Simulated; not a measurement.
# ReYBa2O6, PBE +U: a self-consistent calculation at fixed positions

Program: an electronic-structure code (development build), plane waves with its own PAW datasets. The cell is a known structure type with other elements put in, at an estimated volume. It was generated, and needn't be a real material.

## Input

Lengths are in Å, energies in eV and positions fractional. Keys for the starting density, mixing and convergence are left out.

```yaml
crystal:
  lattice:
    - [0.0, 4.21181146, 4.21181146]
    - [4.21181146, 0.0, 4.21181146]
    - [4.21181146, 4.21181146, 0.0]
  atoms:
    - { symbol: Re, position: [0.0, 0.0, 0.0], spin: 2.0 }
    - { symbol: "Y", position: [0.5, 0.5, 0.5] }
    - { symbol: Ba, position: [0.25, 0.25, 0.25] }
    - { symbol: Ba, position: [0.75, 0.75, 0.75] }
    - { symbol: O, position: [0.764731698, 0.235268302, 0.235268302] }
    - { symbol: O, position: [0.235268302, 0.764731698, 0.764731698] }
    - { symbol: O, position: [0.235268302, 0.764731698, 0.235268302] }
    - { symbol: O, position: [0.764731698, 0.235268302, 0.764731698] }
    - { symbol: O, position: [0.235268302, 0.235268302, 0.764731698] }
    - { symbol: O, position: [0.764731698, 0.764731698, 0.235268302] }
kpoints:
  mp_grid: { grid: [4, 4, 4], shift: [0.0, 0.0, 0.0] }
magnetization:
  spin_polarized: true
scf:
  occupations: { method: fermi_dirac }
hamiltonian:
  pseudopotentials: { kind: paw }
  xc: pbe
  hubbard:
    projectors: all-electron-ortho-atomic
    sites: [{ species: Re, l: d, u_eff: 1.71 }]
basis:
  ecutwfc: 420
```

## Result

- Free energy: -30030.3926 eV per cell, -3003.0393 eV per atom (its zero depends on the PAW datasets)
- Energy extrapolated to zero smearing: -30030.3405 eV per cell
- Valence electrons: 82
- k-points at the start of the run: 8
- Spin: collinear
- Total spin moment of the cell: about 2.0 μB

Electrons near each atom are the smooth valence density's integral over a sphere (radii in Å: Re 1.40, Y 1.40, Ba 1.40, O 0.95). The spheres may overlap, only waves up to 11 Å⁻¹ are summed, and the values aren't ionic charges. The spin moments are the program's own, from other spheres that don't overlap.

| Atom | Electrons | Spin moment, μB |
|---|---|---|
| Re 1 | 14.22 | 0.94 |
| Y 2 | 9.19 | 0.02 |
| Ba 3 | 7.36 | 0.01 |
| Ba 4 | 7.36 | 0.01 |
| O 5 | 5.71 | 0.02 |
| O 6 | 5.71 | 0.02 |
| O 7 | 5.71 | 0.02 |
| O 8 | 5.71 | 0.02 |
| O 9 | 5.71 | 0.02 |
| O 10 | 5.71 | 0.02 |

Eigenvalues of the Hubbard occupation matrices (spin up; spin down):

- Re 1 5d: 0.41 0.41 0.80 0.80 0.80; 0.29 0.29 0.29 0.39 0.39

Long-wave Fourier components of the smooth valence density, as its integral over the cell times exp(-iG·r), in electrons:

| h k l | d, Å | Re | Im |
|---|---|---|---|
| 0 0 1 | 4.863 | 6.56 | 0.00 |
| 0 1 0 | 4.863 | 6.56 | 0.00 |
| 1 0 0 | 4.863 | 6.56 | 0.00 |
| 1 1 1 | 4.863 | 6.56 | 0.00 |
| 0 1 1 | 4.212 | 17.4 | 0.00 |
| 1 0 1 | 4.212 | 17.4 | 0.00 |
| 1 1 0 | 4.212 | 17.4 | 0.00 |
| 1 2 1 | 2.978 | 11.2 | 0.00 |
| 2 1 1 | 2.978 | 11.2 | 0.00 |
| 0 1 -1 | 2.978 | 11.2 | 0.00 |
| 1 0 -1 | 2.978 | 11.2 | 0.00 |
| 1 1 2 | 2.978 | 11.2 | 0.00 |
| 1 -1 0 | 2.978 | 11.2 | 0.00 |
| 0 1 2 | 2.540 | 1.61 | 0.00 |

This state isn't known to be the ground state.
